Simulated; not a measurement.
# Pt8Br2Hg2, PBE with spin-orbit coupling: a self-consistent calculation at fixed positions

Program: an electronic-structure code (development build), plane waves with its own PAW datasets. The cell is a known structure type with other elements put in, at an estimated volume. It was generated, and needn't be a real material.

## Input

Lengths are in Å, energies in eV and positions fractional. Keys for the starting density, mixing and convergence are left out.

```yaml
crystal:
  lattice:
    - [0.0, 7.125637, 0.0]
    - [6.638434, -3.562818, 0.0]
    - [2.298586, 0.0, -5.612895]
  atoms:
    - { symbol: Pt, position: [0.1888, 0.1964, 0.968] }
    - { symbol: Pt, position: [0.9924, 0.8036, 0.532] }
    - { symbol: Pt, position: [0.8112, 0.8036, 0.032] }
    - { symbol: Pt, position: [0.0076, 0.1964, 0.468] }
    - { symbol: Pt, position: [0.4782, 0.2282, 0.5312] }
    - { symbol: Pt, position: [0.25, 0.7718, 0.9688] }
    - { symbol: Pt, position: [0.5218, 0.7718, 0.4688] }
    - { symbol: Pt, position: [0.75, 0.2282, 0.0312] }
    - { symbol: Br, position: [0.18801, 0.0, 0.75] }
    - { symbol: Br, position: [0.81199, 0.0, 0.25] }
    - { symbol: Hg, position: [0.5, 0.5, 0.0] }
    - { symbol: Hg, position: [0.0, 0.5, 0.5] }
kpoints:
  mp_grid: { grid: [3, 3, 3], shift: [0.0, 0.5, 0.0] }
magnetization:
  noncollinear: true
  spin_orbit: true
scf:
  occupations: { method: gaussian, width: 0.0152 }
hamiltonian:
  pseudopotentials: { kind: paw_fr }
  xc: pbe
basis:
  ecutwfc: 420
```

## Result

- Free energy: -133714.4815 eV per cell, -11142.8735 eV per atom (its zero depends on the PAW datasets)
- Energy extrapolated to zero smearing: -133714.4808 eV per cell
- Valence electrons: 198
- k-points at the start of the run: 10
- Spin: spinor wavefunctions, with every site's spin moment under 0.01 μB

Electrons near each atom are the smooth valence density's integral over a sphere (radii in Å: Pt 1.40, Br 1.40, Hg 1.40). The spheres may overlap, only waves up to 11 Å⁻¹ are summed, and the values aren't ionic charges.

| Atom | Electrons |
|---|---|
| Pt 1 | 17.13 |
| Pt 2 | 17.13 |
| Pt 3 | 17.13 |
| Pt 4 | 17.13 |
| Pt 5 | 17.10 |
| Pt 6 | 17.10 |
| Pt 7 | 17.10 |
| Pt 8 | 17.10 |
| Br 9 | 8.19 |
| Br 10 | 8.19 |
| Hg 11 | 18.87 |
| Hg 12 | 18.87 |

Long-wave Fourier components of the smooth valence density, as its integral over the cell times exp(-iG·r), in electrons:

| h k l | d, Å | Re | Im |
|---|---|---|---|
| 1 0 0 | 6.164 | 16.2 | 0.00 |
| 1 -1 0 | 6.164 | 16.2 | 0.00 |
| 0 1 0 | 6.143 | 5.22 | 0.00 |
| 1 0 1 | 4.609 | -2.07 | 0.00 |
| 1 -1 -1 | 4.609 | 2.07 | 0.00 |
| 1 0 -1 | 3.805 | -37.3 | 0.00 |
| 1 -1 1 | 3.805 | 37.3 | 0.00 |
| 1 -2 -1 | 3.579 | -34.7 | 0.00 |
| 1 1 1 | 3.579 | 34.7 | 0.00 |
| 2 -1 0 | 3.563 | -19.7 | 0.00 |
| 1 -2 0 | 3.551 | 8.46 | 0.00 |
| 1 1 0 | 3.551 | 8.46 | 0.00 |
| 2 0 0 | 3.082 | 26.9 | 0.00 |
| 2 -2 0 | 3.082 | 26.9 | 0.00 |

This state isn't known to be the ground state.
